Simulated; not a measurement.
# Ca2Ru2, PBEsol: a self-consistent calculation at fixed positions

Program: an electronic-structure code (development build), plane waves with its own PAW datasets. The cell is a known structure type with other elements put in, at an estimated volume. It was generated, and needn't be a real material.

## Input

Lengths are in Å, energies in eV and positions fractional. Keys for the starting density, mixing and convergence are left out.

```yaml
crystal:
  lattice:
    - [1.74907611, 3.02948552, 0.0]
    - [-1.74907611, 3.02948552, 0.0]
    - [0.0, 0.0, 5.61835842]
  atoms:
    - { symbol: Ca, position: [0.3333, 0.3334, 0.25] }
    - { symbol: Ca, position: [0.6666, 0.6667, 0.75] }
    - { symbol: Ru, position: [0.0, 0.0, 0.0], spin: 2, spin_axis: [0.79145, 0.38094, -0.478] }
    - { symbol: Ru, position: [0.0, 0.0, 0.5], spin: 2, spin_axis: [0.75264, 0.61169, -0.24366] }
kpoints:
  mp_grid: { grid: [6, 6, 3], shift: [0.0, 0.0, 0.0] }
magnetization:
  noncollinear: true
  spin_orbit: false
scf:
  occupations: { method: fermi_dirac, width: 0.142 }
hamiltonian:
  pseudopotentials: { kind: paw }
  xc: pbesol
basis:
  ecutwfc: 420
```

## Result

- Free energy: -15213.2125 eV per cell, -3803.3031 eV per atom (its zero depends on the PAW datasets)
- Energy extrapolated to zero smearing: -15213.0577 eV per cell
- Valence electrons: 52
- k-points at the start of the run: 26
- Spin: spinor wavefunctions, with every site's spin moment under 0.01 μB

Electrons near each atom are the smooth valence density's integral over a sphere (radii in Å: Ca 1.40, Ru 1.40). The spheres may overlap, only waves up to 11 Å⁻¹ are summed, and the values aren't ionic charges.

| Atom | Electrons |
|---|---|
| Ca 1 | 9.63 |
| Ca 2 | 9.63 |
| Ru 3 | 15.57 |
| Ru 4 | 15.57 |

Long-wave Fourier components of the smooth valence density, as its integral over the cell times exp(-iG·r), in electrons:

| h k l | d, Å | Re | Im |
|---|---|---|---|
| 0 1 0 | 3.030 | 13.9 | 0.00 |
| 1 0 0 | 3.030 | 13.9 | 0.00 |
| 1 1 0 | 3.030 | 13.9 | 0.00 |
| 0 0 2 | 2.809 | 7.55 | 0.00 |
| 0 1 1 | 2.667 | -8.86 | 0.00 |
| 0 1 -1 | 2.667 | 8.86 | 0.00 |
| 1 0 1 | 2.667 | -8.86 | 0.00 |
| 1 0 -1 | 2.667 | 8.86 | 0.00 |
| 1 1 1 | 2.667 | 8.86 | 0.00 |
| 1 1 -1 | 2.667 | -8.86 | 0.00 |
| 0 1 2 | 2.060 | 16.0 | 0.00 |
| 0 1 -2 | 2.060 | 16.0 | 0.00 |
| 1 0 2 | 2.060 | 16.0 | 0.00 |
| 1 0 -2 | 2.060 | 16.0 | 0.00 |

This state isn't known to be the ground state.
